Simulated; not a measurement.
# Sc6Si6Co4, PBE: a self-consistent calculation at fixed positions

Program: an electronic-structure code (development build), plane waves with its own PAW datasets. The cell is a known structure type with other elements put in, then strained and with its atoms displaced. It was generated, and needn't be a real material.

## Input

Lengths are in Å, energies in eV and positions fractional. Keys for the starting density, mixing and convergence are left out.

```yaml
crystal:
  lattice:
    - [4.100429, 0.009856, 0.019154]
    - [2.038223, -4.691556, -0.026674]
    - [-0.063078, -0.09812, -13.459388]
  atoms:
    - { symbol: Sc, position: [0.386626, 0.271167, 0.756005] }
    - { symbol: Sc, position: [0.664172, 0.714662, 0.246584] }
    - { symbol: Si, position: [0.402522, 0.229536, 0.954779] }
    - { symbol: Si, position: [0.609159, 0.767969, 0.464613] }
    - { symbol: Si, position: [0.623858, 0.773883, 0.043123] }
    - { symbol: Si, position: [0.350528, 0.249518, 0.532036] }
    - { symbol: Sc, position: [0.08411, 0.842156, 0.893072] }
    - { symbol: Sc, position: [0.909739, 0.152103, 0.385539] }
    - { symbol: Sc, position: [0.921062, 0.135524, 0.093357] }
    - { symbol: Sc, position: [0.072438, 0.799832, 0.602773] }
    - { symbol: Co, position: [0.20619, 0.587084, 0.416745] }
    - { symbol: Co, position: [0.807131, 0.44292, 0.898336] }
    - { symbol: Co, position: [0.794092, 0.425767, 0.586815] }
    - { symbol: Co, position: [0.21694, 0.579764, 0.099932] }
    - { symbol: Si, position: [0.646465, 0.697968, 0.748388] }
    - { symbol: Si, position: [0.327676, 0.309034, 0.261288] }
kpoints:
  mp_grid: { grid: [5, 4, 2], shift: [0.5, 0.0, 0.0] }
magnetization:
  spin_polarized: false
scf:
  occupations: { method: fermi_dirac, width: 0.0368 }
  lower_state_search: "off"
hamiltonian:
  pseudopotentials: { kind: paw }
  xc: pbe
basis:
  ecutwfc: 420
```

## Result

- Free energy: -37145.7780 eV per cell, -2321.6111 eV per atom (its zero depends on the PAW datasets)
- Energy extrapolated to zero smearing: -37145.7513 eV per cell
- Valence electrons: 158
- k-points at the start of the run: 22
- Spin: not polarised

Electrons near each atom are the smooth valence density's integral over a sphere (radii in Å: Sc 1.40, Si 1.40, Co 1.39). The spheres may overlap, only waves up to 11 Å⁻¹ are summed, and the values aren't ionic charges.

| Atom | Electrons |
|---|---|
| Sc 1 | 9.58 |
| Sc 2 | 9.55 |
| Si 3 | 3.66 |
| Si 4 | 3.75 |
| Si 5 | 3.67 |
| Si 6 | 3.78 |
| Sc 7 | 9.63 |
| Sc 8 | 9.64 |
| Sc 9 | 9.64 |
| Sc 10 | 9.68 |
| Co 11 | 17.13 |
| Co 12 | 16.94 |
| Co 13 | 17.02 |
| Co 14 | 16.86 |
| Si 15 | 3.49 |
| Si 16 | 3.45 |

Long-wave Fourier components of the smooth valence density, as its integral over the cell times exp(-iG·r), in electrons:

| h k l | d, Å | Re | Im |
|---|---|---|---|
| 0 0 1 | 13.458 | -0.94 | 0.57 |
| 0 0 2 | 6.729 | 20.3 | 1.45 |
| 0 1 0 | 4.696 | -39.2 | 4.77 |
| 0 0 3 | 4.486 | -7.70 | -0.08 |
| 0 1 1 | 4.455 | 15.1 | -2.59 |
| 0 1 -1 | 4.413 | -8.26 | 1.90 |
| 0 1 2 | 3.878 | -8.15 | 3.27 |
| 0 1 -2 | 3.824 | -13.2 | 0.48 |
| 1 0 0 | 3.764 | 24.9 | 1.22 |
| 1 1 0 | 3.751 | 19.1 | 3.49 |
| 1 0 -1 | 3.639 | 10.8 | 0.25 |
| 1 1 -1 | 3.616 | -12.3 | 0.96 |
| 1 0 1 | 3.612 | -11.5 | -0.63 |
| 1 1 1 | 3.611 | 11.1 | -4.06 |

This state isn't known to be the ground state.
